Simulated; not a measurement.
# Sb4Ca2Rb4, a composed functional: a self-consistent calculation at fixed positions

Program: an electronic-structure code (development build), plane waves with its own PAW datasets. The cell is a known structure type with other elements put in, at an estimated volume. It was generated, and needn't be a real material.

## Input

Lengths are in Å, energies in eV and positions fractional. Keys for the starting density, mixing and convergence are left out.

```yaml
crystal:
  lattice:
    - [5.187665, 0.0, 0.0]
    - [0.0, 5.187665, 0.0]
    - [0.0, 0.0, 12.801401]
  atoms:
    - { symbol: Sb, position: [0.25, 0.25, 0.368] }
    - { symbol: Sb, position: [0.75, 0.75, 0.632] }
    - { symbol: Ca, position: [0.25, 0.25, 0.749] }
    - { symbol: Ca, position: [0.75, 0.75, 0.251] }
    - { symbol: Rb, position: [0.25, 0.25, 0.108] }
    - { symbol: Rb, position: [0.75, 0.75, 0.892] }
    - { symbol: Sb, position: [0.75, 0.25, 0.0] }
    - { symbol: Sb, position: [0.25, 0.75, 0.0] }
    - { symbol: Rb, position: [0.75, 0.25, 0.5] }
    - { symbol: Rb, position: [0.25, 0.75, 0.5] }
kpoints:
  mp_grid: { grid: [2, 2, 1], shift: [0, 0, 0] }
magnetization:
  spin_polarized: false
scf:
  occupations: { method: cold, width: 0.1538 }
hamiltonian:
  pseudopotentials: { kind: paw }
  xc:
    exchange: pbe
    correlation: pbe
    exx: { coeff: 0.131, omega: 0.171 }
basis:
  ecutwfc: 420
```

## Result

The hybrid ran on the mesh above. Its free energy and density were then corrected to a 4×4×2 mesh, by adding the change that a PBE run showed between the two meshes.

- Free energy: -42651.6580 eV per cell, -4265.1658 eV per atom (its zero depends on the PAW datasets)
- Valence electrons: 116
- k-points at the start of the run: 3
- Spin: not polarised

Electrons near each atom are the smooth valence density's integral over a sphere (radii in Å: Sb 1.40, Ca 1.40, Rb 1.40). The spheres may overlap, only waves up to 11 Å⁻¹ are summed, and the values aren't ionic charges.

| Atom | Electrons |
|---|---|
| Sb 1 | 13.17 |
| Sb 2 | 13.17 |
| Ca 3 | 8.18 |
| Ca 4 | 8.18 |
| Rb 5 | 7.68 |
| Rb 6 | 7.68 |
| Sb 7 | 13.11 |
| Sb 8 | 13.11 |
| Rb 9 | 7.61 |
| Rb 10 | 7.61 |

Long-wave Fourier components of the smooth valence density, as its integral over the cell times exp(-iG·r), in electrons:

| h k l | d, Å | Re | Im |
|---|---|---|---|
| 0 0 1 | 12.801 | 5.51 | 0.00 |
| 0 0 2 | 6.401 | 25.1 | 0.00 |
| 0 1 1 | 4.808 | -11.1 | 0.00 |
| 0 1 -1 | 4.808 | 11.1 | 0.00 |
| 1 0 1 | 4.808 | -11.1 | 0.00 |
| 1 0 -1 | 4.808 | 11.1 | 0.00 |
| 0 0 3 | 4.267 | 23.9 | 0.00 |
| 0 1 2 | 4.030 | 10.9 | 0.00 |
| 0 1 -2 | 4.030 | -10.9 | 0.00 |
| 1 0 2 | 4.030 | 10.9 | 0.00 |
| 1 0 -2 | 4.030 | -10.9 | 0.00 |
| 1 1 0 | 3.668 | -12.6 | 0.00 |
| 1 -1 0 | 3.668 | 12.6 | 0.00 |
| 1 1 1 | 3.526 | 16.0 | 0.00 |

This state isn't known to be the ground state.
